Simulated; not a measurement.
# P4O10, a composed functional: a self-consistent calculation at fixed positions

Program: an electronic-structure code (development build), plane waves with its own PAW datasets. The cell is a known structure type with other elements put in, at an estimated volume, with no exact symmetry. It was generated, and needn't be a real material.

## Input

Lengths are in Å, energies in eV and positions fractional. Keys for the starting density, mixing and convergence are left out.

```yaml
crystal:
  lattice:
    - [-0.00113459, 4.09073812, 2.6554191]
    - [0.00535048, -4.09320657, 2.65922342]
    - [8.22462758, -0.00528439, -2.65078963]
  atoms:
    - { symbol: P, position: [0.351875, 0.004624, 0.350224] }
    - { symbol: P, position: [0.64036, 0.975686, 0.655787] }
    - { symbol: P, position: [0.752511, 0.935132, 0.162228] }
    - { symbol: P, position: [0.754385, 0.599999, 0.839103] }
    - { symbol: O, position: [0.506353, 0.343007, 0.39121] }
    - { symbol: O, position: [0.978572, 0.118034, 0.610351] }
    - { symbol: O, position: [0.844962, 0.189577, 0.095896] }
    - { symbol: O, position: [0.084799, 0.758232, 0.885743] }
    - { symbol: O, position: [0.450486, 0.816125, 0.239103] }
    - { symbol: O, position: [0.607323, 0.243166, 0.769739] }
    - { symbol: O, position: [0.986856, 0.843115, 0.275372] }
    - { symbol: O, position: [0.578011, 0.715075, 0.718573] }
    - { symbol: O, position: [0.36492, 0.839915, 0.49369] }
    - { symbol: O, position: [0.611126, 0.607825, 0.008572] }
kpoints:
  mp_grid: { grid: [4, 4, 3], shift: [0.0, 0.5, 0.0] }
magnetization:
  spin_polarized: false
scf:
  occupations: { method: fermi_dirac }
  lower_state_search: "off"
hamiltonian:
  pseudopotentials: { kind: paw }
  xc:
    exchange: { pbe: { weight: 1.0, kappa: 1.273, mu: 0.1538 } }
    correlation: pbesol
basis:
  ecutwfc: 420
```

## Result

- Free energy: -8630.5982 eV per cell, -616.4713 eV per atom (its zero depends on the PAW datasets)
- Energy extrapolated to zero smearing: -8630.5982 eV per cell
- Valence electrons: 80
- k-points at the start of the run: 24
- Spin: not polarised

Electrons near each atom are the smooth valence density's integral over a sphere (radii in Å: P 1.39, O 0.95). The spheres may overlap, only waves up to 11 Å⁻¹ are summed, and the values aren't ionic charges.

| Atom | Electrons |
|---|---|
| P 1 | 9.93 |
| P 2 | 9.44 |
| P 3 | 8.89 |
| P 4 | 9.38 |
| O 5 | 5.88 |
| O 6 | 5.67 |
| O 7 | 5.95 |
| O 8 | 5.93 |
| O 9 | 6.07 |
| O 10 | 6.07 |
| O 11 | 5.99 |
| O 12 | 6.24 |
| O 13 | 6.03 |
| O 14 | 5.83 |

Long-wave Fourier components of the smooth valence density, as its integral over the cell times exp(-iG·r), in electrons:

| h k l | d, Å | Re | Im |
|---|---|---|---|
| 0 0 1 | 8.227 | -1.15 | 0.03 |
| 0 1 0 | 4.306 | 11.5 | 11.8 |
| 0 1 -1 | 4.301 | -10.7 | 10.2 |
| 1 0 0 | 4.301 | -11.2 | 11.7 |
| 1 0 -1 | 4.300 | 12.7 | 10.9 |
| 0 0 2 | 4.113 | -8.51 | 0.41 |
| 1 -1 0 | 4.092 | 0.28 | 0.02 |
| 1 -1 -1 | 3.666 | 1.78 | -1.66 |
| 1 -1 1 | 3.662 | 2.08 | 0.23 |
| 0 1 1 | 3.464 | -5.65 | -1.19 |
| 1 0 1 | 3.459 | 0.65 | 9.16 |
| 1 0 -2 | 3.457 | -7.24 | 0.12 |
| 0 1 -2 | 3.456 | 0.58 | 4.96 |
| 1 -1 -2 | 2.903 | -22.1 | 2.74 |

This state isn't known to be the ground state.
